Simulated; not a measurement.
# B4La4N4Ni4, PBE: a self-consistent calculation at fixed positions

Program: an electronic-structure code (development build), plane waves with its own PAW datasets. The cell is strained, with displaced atoms. It was generated, and needn't be a real material.

## Input

Lengths are in Å, energies in eV and positions fractional. Keys for the starting density, mixing and convergence are left out.

```yaml
crystal:
  lattice:
    - [7.779466, 0.1169, 0.110956]
    - [0.05845, 3.786526, 0.088049]
    - [0.113633, 0.180347, 7.842012]
  atoms:
    - { symbol: B, position: [0.368995, 0.763517, 0.43996] }
    - { symbol: B, position: [0.880487, 0.766271, 0.443761] }
    - { symbol: B, position: [0.119203, 0.248993, 0.565694] }
    - { symbol: B, position: [0.62788, 0.252125, 0.552473] }
    - { symbol: La, position: [0.130729, 0.262344, 0.172892] }
    - { symbol: La, position: [0.623621, 0.252111, 0.167485] }
    - { symbol: La, position: [0.374883, 0.732991, 0.829256] }
    - { symbol: La, position: [0.873187, 0.739637, 0.820708] }
    - { symbol: "N", position: [0.367769, 0.732066, 0.179985] }
    - { symbol: "N", position: [0.867164, 0.760909, 0.180046] }
    - { symbol: "N", position: [0.125833, 0.271428, 0.81748] }
    - { symbol: "N", position: [0.623141, 0.233082, 0.811966] }
    - { symbol: Ni, position: [0.37434, 0.255582, 0.502725] }
    - { symbol: Ni, position: [0.878622, 0.247865, 0.494788] }
    - { symbol: Ni, position: [0.126518, 0.749018, 0.506381] }
    - { symbol: Ni, position: [0.618827, 0.746206, 0.504799] }
kpoints:
  mp_grid: { grid: [3, 5, 3], shift: [0.0, 0.5, 0.0] }
magnetization:
  spin_polarized: false
scf:
  occupations: { method: fermi_dirac }
  lower_state_search: "off"
hamiltonian:
  pseudopotentials: { kind: paw }
  xc: pbe
basis:
  ecutwfc: 420
```

## Result

- Free energy: -50526.5737 eV per cell, -3157.9109 eV per atom (its zero depends on the PAW datasets)
- Energy extrapolated to zero smearing: -50526.5000 eV per cell
- Valence electrons: 148
- k-points at the start of the run: 23
- Spin: not polarised

Electrons near each atom are the smooth valence density's integral over a sphere (radii in Å: B 1.15, La 1.40, N 1.02, Ni 1.38). The spheres may overlap, only waves up to 11 Å⁻¹ are summed, and the values aren't ionic charges.

| Atom | Electrons |
|---|---|
| B 1 | 3.00 |
| B 2 | 2.98 |
| B 3 | 3.02 |
| B 4 | 3.02 |
| La 5 | 8.20 |
| La 6 | 8.20 |
| La 7 | 8.22 |
| La 8 | 8.22 |
| N 9 | 4.64 |
| N 10 | 4.60 |
| N 11 | 4.64 |
| N 12 | 4.62 |
| Ni 13 | 18.33 |
| Ni 14 | 18.43 |
| Ni 15 | 18.44 |
| Ni 16 | 18.33 |

Long-wave Fourier components of the smooth valence density, as its integral over the cell times exp(-iG·r), in electrons:

| h k l | d, Å | Re | Im |
|---|---|---|---|
| 0 0 1 | 7.833 | -53.6 | 1.35 |
| 1 0 0 | 7.774 | -0.45 | -1.21 |
| 1 0 1 | 5.596 | -0.17 | 0.33 |
| 1 0 -1 | 5.443 | -0.64 | 0.75 |
| 0 0 2 | 3.917 | 42.0 | -2.45 |
| 2 0 0 | 3.887 | 0.35 | 0.02 |
| 0 1 0 | 3.782 | -2.17 | 0.00 |
| 1 0 2 | 3.538 | -1.32 | -0.01 |
| 2 0 1 | 3.521 | -2.30 | 0.80 |
| 0 1 1 | 3.469 | -2.97 | -0.47 |
| 1 0 -2 | 3.460 | 0.41 | -1.58 |
| 2 0 -1 | 3.444 | -1.79 | -0.96 |
| 1 1 0 | 3.441 | 0.63 | 1.32 |
| 1 -1 0 | 3.362 | 0.36 | 2.39 |

This state isn't known to be the ground state.
